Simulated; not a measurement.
# Mn5I2Ge4Dy4, r2SCAN: a self-consistent calculation at fixed positions

Program: an electronic-structure code (development build), plane waves with its own PAW datasets. The cell is a stack of two films. It was generated, and needn't be a real material.

## Input

Lengths are in Å, energies in eV and positions fractional. Keys for the starting density, mixing and convergence are left out.

```yaml
crystal:
  lattice:
    - [7.290961, 0.058156, -0.004235]
    - [0.055545, 7.017167, -0.015555]
    - [-0.00406, -0.015614, 7.160875]
  atoms:
    - { symbol: Mn, position: [0.586586, 0.692752, 0.137242] }
    - { symbol: I, position: [0.836342, 0.02962, 0.131924] }
    - { symbol: I, position: [0.340527, 0.354248, 0.143553] }
    - { symbol: Ge, position: [0.634914, 0.267036, 0.496557] }
    - { symbol: Ge, position: [0.129135, 0.234833, 0.802435] }
    - { symbol: Ge, position: [0.378301, 0.807276, 0.500482] }
    - { symbol: Ge, position: [0.881272, 0.744711, 0.795842] }
    - { symbol: Mn, position: [0.32974, 0.153708, 0.495493] }
    - { symbol: Mn, position: [0.835819, 0.397385, 0.812791] }
    - { symbol: Mn, position: [0.700069, 0.618928, 0.498979] }
    - { symbol: Mn, position: [0.178398, 0.896429, 0.833417] }
    - { symbol: Dy, position: [0.949294, 0.047259, 0.500167] }
    - { symbol: Dy, position: [0.42246, 0.510284, 0.834171] }
    - { symbol: Dy, position: [0.096664, 0.540878, 0.515062] }
    - { symbol: Dy, position: [0.559821, 0.01293, 0.793363] }
kpoints:
  mp_grid: { grid: [3, 3, 3], shift: [0.5, 0.0, 0.0] }
magnetization:
  spin_polarized: false
scf:
  occupations: { method: fermi_dirac }
  lower_state_search: standard
hamiltonian:
  pseudopotentials: { kind: paw }
  xc: r2scan
basis:
  ecutwfc: 500
```

## Result

- Free energy: -94231.1388 eV per cell, -6282.0759 eV per atom (its zero depends on the PAW datasets)
- Energy extrapolated to zero smearing: -94230.3297 eV per cell
- Valence electrons: 245
- k-points at the start of the run: 14
- Spin: not polarised

Electrons near each atom are the smooth valence density's integral over a sphere (radii in Å: Mn 1.40, I 1.40, Ge 1.40, Dy 1.40). The spheres may overlap, only waves up to 11 Å⁻¹ are summed, and the values aren't ionic charges.

| Atom | Electrons |
|---|---|
| Mn 1 | 13.98 |
| I 2 | 15.15 |
| I 3 | 15.21 |
| Ge 4 | 13.09 |
| Ge 5 | 13.18 |
| Ge 6 | 13.02 |
| Ge 7 | 13.08 |
| Mn 8 | 14.48 |
| Mn 9 | 14.28 |
| Mn 10 | 14.27 |
| Mn 11 | 14.32 |
| Dy 12 | 17.98 |
| Dy 13 | 18.05 |
| Dy 14 | 17.88 |
| Dy 15 | 17.88 |

Long-wave Fourier components of the smooth valence density, as its integral over the cell times exp(-iG·r), in electrons:

| h k l | d, Å | Re | Im |
|---|---|---|---|
| 1 0 0 | 7.290 | -10.4 | 1.58 |
| 0 0 1 | 7.161 | -26.9 | 50.0 |
| 0 1 0 | 7.016 | 2.18 | -5.44 |
| 1 0 -1 | 5.111 | -16.9 | -7.56 |
| 1 0 1 | 5.106 | -3.26 | 14.2 |
| 1 1 0 | 5.096 | 0.97 | 0.66 |
| 0 1 -1 | 5.023 | -0.74 | 3.25 |
| 1 -1 0 | 5.016 | 25.8 | 9.61 |
| 0 1 1 | 5.001 | -3.84 | 3.50 |
| 1 1 -1 | 4.160 | -6.25 | 14.6 |
| 1 1 1 | 4.144 | 15.0 | 0.15 |
| 1 -1 1 | 4.113 | 41.8 | -4.28 |
| 1 -1 -1 | 4.104 | 3.29 | 38.7 |
| 2 0 0 | 3.645 | 0.94 | 12.2 |

This state isn't known to be the ground state.
